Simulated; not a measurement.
# NSeCBr3, PBE: a self-consistent calculation at fixed positions

Program: an electronic-structure code (development build), plane waves with its own PAW datasets. The system is an isolated atom, molecule or cluster in a periodic box.

## Input

Lengths are in Å, energies in eV and positions fractional. Keys for the starting density, mixing and convergence are left out.

```yaml
crystal:
  lattice:
    - [10.757549, 0.0, 0.0]
    - [0.0, 12.207013, 0.0]
    - [0.0, 0.0, 13.417781]
  atoms:
    - { symbol: "N", position: [0.555326582, 0.557699553, 0.491468729], spin: 0.1667 }
    - { symbol: Se, position: [0.59968662, 0.596544242, 0.625470751], spin: 0.1667 }
    - { symbol: C, position: [0.497061635, 0.473650325, 0.460095383], spin: 0.1667 }
    - { symbol: Br, position: [0.40031338, 0.643395767, 0.681362063], spin: 0.1667 }
    - { symbol: Br, position: [0.437081207, 0.356604233, 0.549410521], spin: 0.1667 }
    - { symbol: Br, position: [0.45582813, 0.469977012, 0.318637937], spin: 0.1667 }
kpoints:
  mp_grid: { grid: [1, 1, 1], shift: [0.0, 0.0, 0.0] }
magnetization:
  spin_polarized: true
scf:
  occupations: { method: gaussian, width: 0.0171 }
hamiltonian:
  pseudopotentials: { kind: paw }
  xc: pbe
basis:
  ecutwfc: 420
total_charge: 1
```

## Result

- Free energy: -14445.4689 eV per cell, -2407.5781 eV per atom (its zero depends on the PAW datasets)
- Energy extrapolated to zero smearing: -14445.4689 eV per cell
- Valence electrons: 45
- k-points at the start of the run: 1
- Spin: collinear
- Total spin moment of the cell: about 1.0 μB

Electrons near each atom are the smooth valence density's integral over a sphere (radii in Å: N 1.02, Se 1.40, C 1.06, Br 1.40). The spheres may overlap, only waves up to 11 Å⁻¹ are summed, and the values aren't ionic charges. The spin moments are the program's own, from other spheres that don't overlap.

| Atom | Electrons | Spin moment, μB |
|---|---|---|
| N 1 | 5.16 | 0.09 |
| Se 2 | 14.83 | 0.18 |
| C 3 | 4.33 | 0.00 |
| Br 4 | 5.90 | 0.11 |
| Br 5 | 6.04 | 0.01 |
| Br 6 | 6.02 | 0.01 |

Long-wave Fourier components of the smooth valence density, as its integral over the cell times exp(-iG·r), in electrons:

| h k l | d, Å | Re | Im |
|---|---|---|---|
| 0 0 1 | 13.418 | -31.1 | 11.5 |
| 0 1 0 | 12.207 | -35.1 | 8.49 |
| 1 0 0 | 10.758 | -37.7 | 2.48 |
| 0 1 1 | 9.029 | 14.5 | -10.6 |
| 0 1 -1 | 9.029 | 34.4 | 2.68 |
| 1 0 1 | 8.393 | 22.8 | -11.4 |
| 1 0 -1 | 8.393 | 29.9 | 5.10 |
| 1 1 0 | 8.071 | 24.8 | -9.37 |
| 1 -1 0 | 8.071 | 34.5 | 2.98 |
| 1 1 1 | 6.916 | -4.62 | 9.43 |
| 1 1 -1 | 6.916 | -27.8 | 2.89 |
| 1 -1 1 | 6.916 | -29.4 | 6.27 |
| 1 -1 -1 | 6.916 | -21.6 | -5.12 |
| 0 0 2 | 6.709 | 4.90 | -15.3 |

This state isn't known to be the ground state.
